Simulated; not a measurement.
# Ga8H7Sr4, r2SCAN: a self-consistent calculation at fixed positions

Program: an electronic-structure code (development build), plane waves with its own PAW datasets. The cell is a crystal's, with a point defect. It was generated, and needn't be a real material.

## Input

Lengths are in Å, energies in eV and positions fractional. Keys for the starting density, mixing and convergence are left out.

```yaml
crystal:
  lattice:
    - [2.117762, 3.900394, -4.729145]
    - [-4.564646, 7.853984, -0.110782]
    - [2.248392, 3.83899, 4.740493]
  atoms:
    - { symbol: Ga, position: [0.43703, 0.172117, 0.906837] }
    - { symbol: Ga, position: [0.425392, 0.673859, 0.895452] }
    - { symbol: Ga, position: [0.93432, 0.168723, 0.400537] }
    - { symbol: Ga, position: [0.947593, 0.662851, 0.409361] }
    - { symbol: Ga, position: [0.05231, 0.323929, 0.607726] }
    - { symbol: Ga, position: [0.057616, 0.83564, 0.573791] }
    - { symbol: Ga, position: [0.604297, 0.3216, 0.121275] }
    - { symbol: Ga, position: [0.590757, 0.799456, 0.120566] }
    - { symbol: H, position: [0.08967, 0.671669, 0.21438] }
    - { symbol: H, position: [0.621777, 0.171928, 0.700714] }
    - { symbol: H, position: [0.640252, 0.695259, 0.718239] }
    - { symbol: H, position: [0.378287, 0.335714, 0.262977] }
    - { symbol: H, position: [0.374048, 0.822037, 0.282393] }
    - { symbol: H, position: [0.864828, 0.33766, 0.782737] }
    - { symbol: H, position: [0.881492, 0.836053, 0.80465] }
    - { symbol: Sr, position: [0.00965, 0.991981, 0.020932] }
    - { symbol: Sr, position: [0.998604, 0.50546, 0.022408] }
    - { symbol: Sr, position: [0.529376, 0.997794, 0.513205] }
    - { symbol: Sr, position: [0.507606, 0.497257, 0.476784] }
kpoints:
  mp_grid: { grid: [3, 3, 3], shift: [0.5, 0.5, 0.5] }
magnetization:
  spin_polarized: false
scf:
  occupations: { method: cold, width: 0.1142 }
  lower_state_search: "off"
hamiltonian:
  pseudopotentials: { kind: paw }
  xc: r2scan
basis:
  ecutwfc: 500
```

## Result

- Free energy: -44661.9700 eV per cell, -2350.6300 eV per atom (its zero depends on the PAW datasets)
- Energy extrapolated to zero smearing: -44661.9678 eV per cell
- Valence electrons: 151
- k-points at the start of the run: 14
- Spin: not polarised

Electrons near each atom are the smooth valence density's integral over a sphere (radii in Å: Ga 1.40, H 0.66, Sr 1.40). The spheres may overlap, only waves up to 11 Å⁻¹ are summed, and the values aren't ionic charges.

| Atom | Electrons |
|---|---|
| Ga 1 | 11.99 |
| Ga 2 | 12.05 |
| Ga 3 | 12.15 |
| Ga 4 | 12.30 |
| Ga 5 | 12.13 |
| Ga 6 | 12.09 |
| Ga 7 | 12.16 |
| Ga 8 | 12.13 |
| H 9 | 0.70 |
| H 10 | 0.65 |
| H 11 | 0.64 |
| H 12 | 0.66 |
| H 13 | 0.66 |
| H 14 | 0.66 |
| H 15 | 0.63 |
| Sr 16 | 7.99 |
| Sr 17 | 8.01 |
| Sr 18 | 8.01 |
| Sr 19 | 8.01 |

Long-wave Fourier components of the smooth valence density, as its integral over the cell times exp(-iG·r), in electrons:

| h k l | d, Å | Re | Im |
|---|---|---|---|
| 0 1 0 | 7.832 | -1.43 | 1.62 |
| 1 1 0 | 6.054 | 3.16 | 0.12 |
| 0 0 1 | 6.007 | -3.01 | -4.88 |
| 0 1 1 | 5.981 | 0.25 | 2.68 |
| 1 0 0 | 5.906 | 3.02 | 6.52 |
| 1 0 -1 | 4.733 | -54.0 | 0.06 |
| 1 1 1 | 4.442 | 0.31 | -5.46 |
| 1 2 0 | 4.134 | 1.03 | 0.74 |
| 1 1 -1 | 4.106 | -1.67 | 1.56 |
| 0 1 -1 | 4.080 | -3.34 | -2.12 |
| 0 2 1 | 4.056 | -1.97 | -2.59 |
| 1 -1 -1 | 3.998 | 2.88 | -0.08 |
| 1 -1 0 | 3.995 | -1.77 | -0.34 |
| 0 2 0 | 3.916 | -27.2 | -2.04 |

This state isn't known to be the ground state.
